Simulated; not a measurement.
# Mg4Pd4Eu4, PBE: a self-consistent calculation at fixed positions

Program: an electronic-structure code (development build), plane waves with its own PAW datasets. The cell is strained, with displaced atoms. It was generated, and needn't be a real material.

## Input

Lengths are in Å, energies in eV and positions fractional. Keys for the starting density, mixing and convergence are left out.

```yaml
crystal:
  lattice:
    - [7.538634, -0.038689, -0.011808]
    - [-0.022596, 4.430306, 0.006446]
    - [-0.013569, 0.012683, 8.817789]
  atoms:
    - { symbol: Mg, position: [0.128431, 0.237876, 0.068383] }
    - { symbol: Mg, position: [0.354851, 0.716011, 0.569778] }
    - { symbol: Mg, position: [0.637545, 0.272926, 0.445348] }
    - { symbol: Mg, position: [0.856295, 0.724711, 0.930056] }
    - { symbol: Pd, position: [0.297684, 0.231816, 0.370862] }
    - { symbol: Pd, position: [0.224334, 0.765124, 0.878356] }
    - { symbol: Pd, position: [0.780891, 0.261705, 0.111999] }
    - { symbol: Pd, position: [0.721793, 0.755446, 0.622154] }
    - { symbol: Eu, position: [0.0222, 0.25137, 0.657709] }
    - { symbol: Eu, position: [0.446161, 0.709394, 0.184963] }
    - { symbol: Eu, position: [0.523979, 0.221181, 0.830282] }
    - { symbol: Eu, position: [0.971999, 0.75471, 0.317356] }
kpoints:
  mp_grid: { grid: [3, 4, 2], shift: [0.0, 0.5, 0.5] }
magnetization:
  spin_polarized: false
scf:
  occupations: { method: fermi_dirac }
  lower_state_search: "off"
hamiltonian:
  pseudopotentials: { kind: paw }
  xc: pbe
basis:
  ecutwfc: 420
```

## Result

- Free energy: -70632.9540 eV per cell, -5886.0795 eV per atom (its zero depends on the PAW datasets)
- Energy extrapolated to zero smearing: -70631.1343 eV per cell
- Valence electrons: 180
- k-points at the start of the run: 12
- Spin: not polarised

Electrons near each atom are the smooth valence density's integral over a sphere (radii in Å: Mg 1.40, Pd 1.40, Eu 1.40). The spheres may overlap, only waves up to 11 Å⁻¹ are summed, and the values aren't ionic charges.

| Atom | Electrons |
|---|---|
| Mg 1 | 9.00 |
| Mg 2 | 8.98 |
| Mg 3 | 9.00 |
| Mg 4 | 8.98 |
| Pd 5 | 17.28 |
| Pd 6 | 17.22 |
| Pd 7 | 17.24 |
| Pd 8 | 17.24 |
| Eu 9 | 14.69 |
| Eu 10 | 14.72 |
| Eu 11 | 14.69 |
| Eu 12 | 14.70 |

Long-wave Fourier components of the smooth valence density, as its integral over the cell times exp(-iG·r), in electrons:

| h k l | d, Å | Re | Im |
|---|---|---|---|
| 0 0 1 | 8.818 | -0.23 | -0.69 |
| 1 0 0 | 7.538 | -0.87 | -1.53 |
| 1 0 -1 | 5.739 | 8.53 | -0.22 |
| 1 0 1 | 5.721 | 1.38 | -0.86 |
| 0 1 0 | 4.430 | -1.79 | -0.33 |
| 0 0 2 | 4.409 | -3.59 | -1.49 |
| 0 1 1 | 3.963 | -9.17 | 3.59 |
| 0 1 -1 | 3.954 | 10.2 | -4.11 |
| 1 -1 0 | 3.837 | -0.63 | -4.43 |
| 1 0 -2 | 3.811 | -26.7 | 10.3 |
| 1 1 0 | 3.802 | 4.22 | -1.41 |
| 1 0 2 | 3.801 | 30.1 | -0.97 |
| 2 0 0 | 3.769 | -13.3 | 8.04 |
| 1 -1 -1 | 3.523 | -18.9 | 1.58 |

This state isn't known to be the ground state.
